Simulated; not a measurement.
# GaS, PBE: a self-consistent calculation at fixed positions

Program: an electronic-structure code (development build), plane waves with its own PAW datasets. The cell is a known structure type with other elements put in, at an estimated volume. It was generated, and needn't be a real material.

## Input

Lengths are in Å, energies in eV and positions fractional. Keys for the starting density, mixing and convergence are left out.

```yaml
crystal:
  lattice:
    - [0.0, 2.709845, 2.709845]
    - [2.709845, 0.0, 2.709845]
    - [2.709845, 2.709845, 0.0]
  atoms:
    - { symbol: Ga, position: [0.0, 0.0, 0.0] }
    - { symbol: S, position: [0.5, 0.5, 0.5] }
kpoints:
  mp_grid: { grid: [6, 6, 6], shift: [0.0, 0.0, 0.0] }
magnetization:
  spin_polarized: false
scf:
  occupations: { method: methfessel_paxton, width: 0.1733 }
  lower_state_search: "off"
hamiltonian:
  pseudopotentials: { kind: paw }
  xc: pbe
basis:
  ecutwfc: 420
```

## Result

- Free energy: -4685.7449 eV per cell, -2342.8724 eV per atom (its zero depends on the PAW datasets)
- Energy extrapolated to zero smearing: -4685.7438 eV per cell
- Valence electrons: 19
- k-points at the start of the run: 16
- Spin: not polarised

Electrons near each atom are the smooth valence density's integral over a sphere (radii in Å: Ga 1.40, S 1.32). The spheres may overlap, only waves up to 11 Å⁻¹ are summed, and the values aren't ionic charges.

| Atom | Electrons |
|---|---|
| Ga 1 | 11.71 |
| S 2 | 5.24 |

Long-wave Fourier components of the smooth valence density, as its integral over the cell times exp(-iG·r), in electrons:

| h k l | d, Å | Re | Im |
|---|---|---|---|
| 0 0 1 | 3.129 | 6.42 | 0.00 |
| 0 1 0 | 3.129 | 6.42 | 0.00 |
| 1 0 0 | 3.129 | 6.42 | 0.00 |
| 1 1 1 | 3.129 | 6.42 | 0.00 |
| 0 1 1 | 2.710 | 10.7 | 0.00 |
| 1 0 1 | 2.710 | 10.7 | 0.00 |
| 1 1 0 | 2.710 | 10.7 | 0.00 |
| 1 2 1 | 1.916 | 7.34 | 0.00 |
| 2 1 1 | 1.916 | 7.34 | 0.00 |
| 0 1 -1 | 1.916 | 7.34 | 0.00 |
| 1 0 -1 | 1.916 | 7.34 | 0.00 |
| 1 1 2 | 1.916 | 7.34 | 0.00 |
| 1 -1 0 | 1.916 | 7.34 | 0.00 |
| 0 1 2 | 1.634 | 5.73 | 0.00 |

This state isn't known to be the ground state.
